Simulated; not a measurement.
# N4H8MnIn2, PBE +U: a self-consistent calculation at fixed positions

Program: an electronic-structure code (development build), plane waves with its own PAW datasets. The cell is a known structure type with other elements put in, then strained and with its atoms displaced. It was generated, and needn't be a real material.

## Input

Lengths are in Å, energies in eV and positions fractional. Keys for the starting density, mixing and convergence are left out.

```yaml
crystal:
  lattice:
    - [4.429279, 3.941603, -0.005942]
    - [4.431048, -3.943608, 0.038574]
    - [1.103857, 0.022721, -4.040216]
  atoms:
    - { symbol: "N", position: [0.252354, 0.846124, 0.629176] }
    - { symbol: "N", position: [0.151178, 0.758764, 0.400348] }
    - { symbol: "N", position: [0.750673, 0.156962, 0.382473] }
    - { symbol: "N", position: [0.85566, 0.24458, 0.606482] }
    - { symbol: H, position: [0.339976, 0.980211, 0.478424] }
    - { symbol: H, position: [0.021859, 0.679722, 0.513405] }
    - { symbol: H, position: [0.664039, 0.010373, 0.54144] }
    - { symbol: H, position: [0.997459, 0.332437, 0.471767] }
    - { symbol: Mn, position: [0.007115, 0.000801, 0.005782] }
    - { symbol: In, position: [0.281708, 0.282033, 0.013564] }
    - { symbol: In, position: [0.711235, 0.716453, 0.010116] }
    - { symbol: H, position: [0.372468, 0.718515, 0.706083] }
    - { symbol: H, position: [0.263253, 0.6483, 0.29723] }
    - { symbol: H, position: [0.642088, 0.270578, 0.283628] }
    - { symbol: H, position: [0.723577, 0.367218, 0.696857] }
kpoints:
  mp_grid: { grid: [3, 3, 5], shift: [0.5, 0.0, 0.0] }
magnetization:
  spin_polarized: true
scf:
  occupations: { method: fermi_dirac }
hamiltonian:
  pseudopotentials: { kind: paw }
  xc: pbe
  hubbard: { projectors: atomic, sites: [{ species: Mn, l: d, u_eff: 2.01 }] }
basis:
  ecutwfc: 420
```

## Result

- Free energy: -16752.3423 eV per cell, -1116.8228 eV per atom (its zero depends on the PAW datasets)
- Energy extrapolated to zero smearing: -16752.2819 eV per cell
- Valence electrons: 69
- k-points at the start of the run: 23
- Spin: collinear
- Total spin moment of the cell: about 3.5 μB

Electrons near each atom are the smooth valence density's integral over a sphere (radii in Å: N 1.02, H 0.66, Mn 1.40, In 1.40). The spheres may overlap, only waves up to 11 Å⁻¹ are summed, and the values aren't ionic charges. The spin moments are the program's own, from other spheres that don't overlap.

| Atom | Electrons | Spin moment, μB |
|---|---|---|
| N 1 | 5.53 | 0.00 |
| N 2 | 5.68 | 0.00 |
| N 3 | 5.53 | 0.00 |
| N 4 | 5.48 | 0.00 |
| H 5 | 0.94 | 0.00 |
| H 6 | 1.14 | 0.00 |
| H 7 | 0.84 | 0.00 |
| H 8 | 0.93 | 0.00 |
| Mn 9 | 14.46 | 3.49 |
| In 10 | 11.52 | -0.02 |
| In 11 | 11.48 | -0.02 |
| H 12 | 0.95 | 0.00 |
| H 13 | 1.06 | 0.00 |
| H 14 | 1.06 | 0.00 |
| H 15 | 0.89 | 0.00 |

Eigenvalues of the Hubbard occupation matrices (spin up; spin down):

- Mn 9 3d: 0.91 0.98 0.99 0.99 0.99; 0.03 0.10 0.14 0.23 0.55

Long-wave Fourier components of the smooth valence density, as its integral over the cell times exp(-iG·r), in electrons:

| h k l | d, Å | Re | Im |
|---|---|---|---|
| 0 1 0 | 5.808 | 13.8 | -0.03 |
| 1 0 0 | 5.788 | 13.3 | -0.86 |
| 1 1 0 | 4.278 | 9.45 | -1.40 |
| 0 0 1 | 4.044 | 15.2 | -1.50 |
| 1 -1 0 | 3.942 | 14.3 | -0.05 |
| 1 0 1 | 3.645 | 4.68 | -0.78 |
| 0 1 1 | 3.616 | 3.91 | -0.10 |
| 1 1 1 | 3.415 | -6.20 | -0.09 |
| 0 1 -1 | 3.084 | 4.57 | -0.06 |
| 1 0 -1 | 3.061 | 2.86 | -0.25 |
| 0 2 0 | 2.904 | -12.9 | 0.01 |
| 2 0 0 | 2.894 | -12.0 | -1.53 |
| 1 -1 1 | 2.839 | 33.6 | -1.73 |
| 1 -1 -1 | 2.807 | 33.5 | 1.23 |

This state isn't known to be the ground state.
